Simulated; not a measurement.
# Fe2C2O6, BLYP: a self-consistent calculation at fixed positions

Program: an electronic-structure code (development build), plane waves with its own PAW datasets. The cell matches entry 9016709 of the Crystallography Open Database, at 0.995 times its volume per atom.

## Input

Lengths are in Å, energies in eV and positions fractional. Keys for the starting density, mixing and convergence are left out.

```yaml
crystal:
  lattice:
    - [2.1698713, 1.25277497, 4.15205648]
    - [-2.1698713, 1.25277497, 4.15205648]
    - [0.0, -2.50554995, 4.15205648]
  atoms:
    - { symbol: Fe, position: [0.0, 0.0, 0.0], spin: 4.0 }
    - { symbol: Fe, position: [0.5, 0.5, 0.5], spin: 4.0 }
    - { symbol: C, position: [0.25, 0.25, 0.25] }
    - { symbol: C, position: [0.75, 0.75, 0.75] }
    - { symbol: O, position: [0.5396, 0.9604, 0.25] }
    - { symbol: O, position: [0.25, 0.5396, 0.9604] }
    - { symbol: O, position: [0.9604, 0.25, 0.5396] }
    - { symbol: O, position: [0.4604, 0.0396, 0.75] }
    - { symbol: O, position: [0.75, 0.4604, 0.0396] }
    - { symbol: O, position: [0.0396, 0.75, 0.4604] }
kpoints:
  mp_grid: { grid: [5, 5, 5], shift: [0.5, 0.5, 0.5] }
magnetization:
  spin_polarized: true
scf:
  occupations: { method: cold, width: 0.0285 }
hamiltonian:
  pseudopotentials: { kind: paw }
  xc: blyp
basis:
  ecutwfc: 420
```

## Result

- Free energy: -12888.8298 eV per cell, -1288.8830 eV per atom (its zero depends on the PAW datasets)
- Energy extrapolated to zero smearing: -12888.8298 eV per cell
- Valence electrons: 76
- k-points at the start of the run: 19
- Spin: collinear, with every site's spin moment under 0.01 μB

Electrons near each atom are the smooth valence density's integral over a sphere (radii in Å: Fe 1.40, C 1.06, O 0.95). The spheres may overlap, only waves up to 11 Å⁻¹ are summed, and the values aren't ionic charges.

| Atom | Electrons |
|---|---|
| Fe 1 | 17.63 |
| Fe 2 | 17.63 |
| C 3 | 6.39 |
| C 4 | 6.39 |
| O 5 | 6.17 |
| O 6 | 6.17 |
| O 7 | 6.17 |
| O 8 | 6.17 |
| O 9 | 6.17 |
| O 10 | 6.17 |

Long-wave Fourier components of the smooth valence density, as its integral over the cell times exp(-iG·r), in electrons:

| h k l | d, Å | Re | Im |
|---|---|---|---|
| 0 1 1 | 3.218 | 14.7 | 0.00 |
| 1 0 1 | 3.218 | 14.7 | 0.00 |
| 1 1 0 | 3.218 | 14.7 | 0.00 |
| 1 1 2 | 2.398 | 26.7 | 0.00 |
| 1 2 1 | 2.398 | 26.7 | 0.00 |
| 2 1 1 | 2.398 | 26.7 | 0.00 |
| 0 1 -1 | 2.170 | 11.6 | 0.00 |
| 1 0 -1 | 2.170 | 11.6 | 0.00 |
| 1 -1 0 | 2.170 | 11.6 | 0.00 |
| 2 2 2 | 2.076 | -4.16 | 0.00 |
| 0 1 2 | 1.923 | -14.1 | 0.00 |
| 1 0 2 | 1.923 | 14.1 | 0.00 |
| 0 2 1 | 1.923 | 14.1 | 0.00 |
| 2 0 1 | 1.923 | -14.1 | 0.00 |

This state isn't known to be the ground state.
